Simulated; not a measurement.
# Ca2H6O6, a composed functional: a self-consistent calculation at fixed positions

Program: an electronic-structure code (development build), plane waves with its own PAW datasets. The cell is a known structure type with other elements put in, at an estimated volume. It was generated, and needn't be a real material.

## Input

Lengths are in Å, energies in eV and positions fractional. Keys for the starting density, mixing and convergence are left out.

```yaml
crystal:
  lattice:
    - [6.344342, 0.0, 0.0]
    - [-3.172171, 5.494365, 0.0]
    - [0.0, 0.0, 3.610199]
  atoms:
    - { symbol: Ca, position: [0.33333, 0.66667, 0.25] }
    - { symbol: Ca, position: [0.66666, 0.33333, 0.75] }
    - { symbol: H, position: [0.29, 0.15, 0.25] }
    - { symbol: H, position: [0.14, 0.29, 0.75] }
    - { symbol: H, position: [0.85, 0.14, 0.25] }
    - { symbol: H, position: [0.71, 0.85, 0.75] }
    - { symbol: H, position: [0.86, 0.71, 0.25] }
    - { symbol: H, position: [0.15, 0.86, 0.75] }
    - { symbol: O, position: [0.3947, 0.3109, 0.25] }
    - { symbol: O, position: [0.0838, 0.3947, 0.75] }
    - { symbol: O, position: [0.6891, 0.0838, 0.25] }
    - { symbol: O, position: [0.6053, 0.6891, 0.75] }
    - { symbol: O, position: [0.9162, 0.6053, 0.25] }
    - { symbol: O, position: [0.3109, 0.9162, 0.75] }
kpoints:
  mp_grid: { grid: [4, 4, 5], shift: [0.0, 0.0, 0.5] }
magnetization:
  spin_polarized: false
scf:
  occupations: { method: fermi_dirac, width: 0.0332 }
  lower_state_search: "off"
hamiltonian:
  pseudopotentials: { kind: paw }
  xc: { exchange: { slater: 0.48, b88: 0.52 }, correlation: lyp }
basis:
  ecutwfc: 420
```

## Result

- Free energy: -7028.4880 eV per cell, -502.0349 eV per atom (its zero depends on the PAW datasets)
- Energy extrapolated to zero smearing: -7028.4687 eV per cell
- Valence electrons: 62
- k-points at the start of the run: 12
- Spin: not polarised

Electrons near each atom are the smooth valence density's integral over a sphere (radii in Å: Ca 1.40, H 0.66, O 0.95). The spheres may overlap, only waves up to 11 Å⁻¹ are summed, and the values aren't ionic charges.

| Atom | Electrons |
|---|---|
| Ca 1 | 8.56 |
| Ca 2 | 8.56 |
| H 3 | 1.26 |
| H 4 | 1.26 |
| H 5 | 1.26 |
| H 6 | 1.26 |
| H 7 | 1.26 |
| H 8 | 1.26 |
| O 9 | 5.80 |
| O 10 | 5.80 |
| O 11 | 5.80 |
| O 12 | 5.80 |
| O 13 | 5.80 |
| O 14 | 5.80 |

Long-wave Fourier components of the smooth valence density, as its integral over the cell times exp(-iG·r), in electrons:

| h k l | d, Å | Re | Im |
|---|---|---|---|
| 0 1 0 | 5.494 | -9.96 | 0.00 |
| 1 0 0 | 5.494 | -9.96 | 0.00 |
| 1 -1 0 | 5.494 | -9.96 | 0.00 |
| 1 1 0 | 3.172 | 0.40 | 0.00 |
| 1 -2 0 | 3.172 | 0.40 | 0.00 |
| 2 -1 0 | 3.172 | 0.40 | 0.00 |
| 0 1 1 | 3.017 | 1.79 | 0.00 |
| 0 1 -1 | 3.017 | -1.79 | 0.00 |
| 1 0 1 | 3.017 | -1.79 | 0.00 |
| 1 0 -1 | 3.017 | 1.79 | 0.00 |
| 1 -1 1 | 3.017 | 1.79 | 0.00 |
| 1 -1 -1 | 3.017 | -1.79 | 0.00 |
| 0 2 0 | 2.747 | -6.51 | 0.00 |
| 2 0 0 | 2.747 | -6.51 | 0.00 |

This state isn't known to be the ground state.
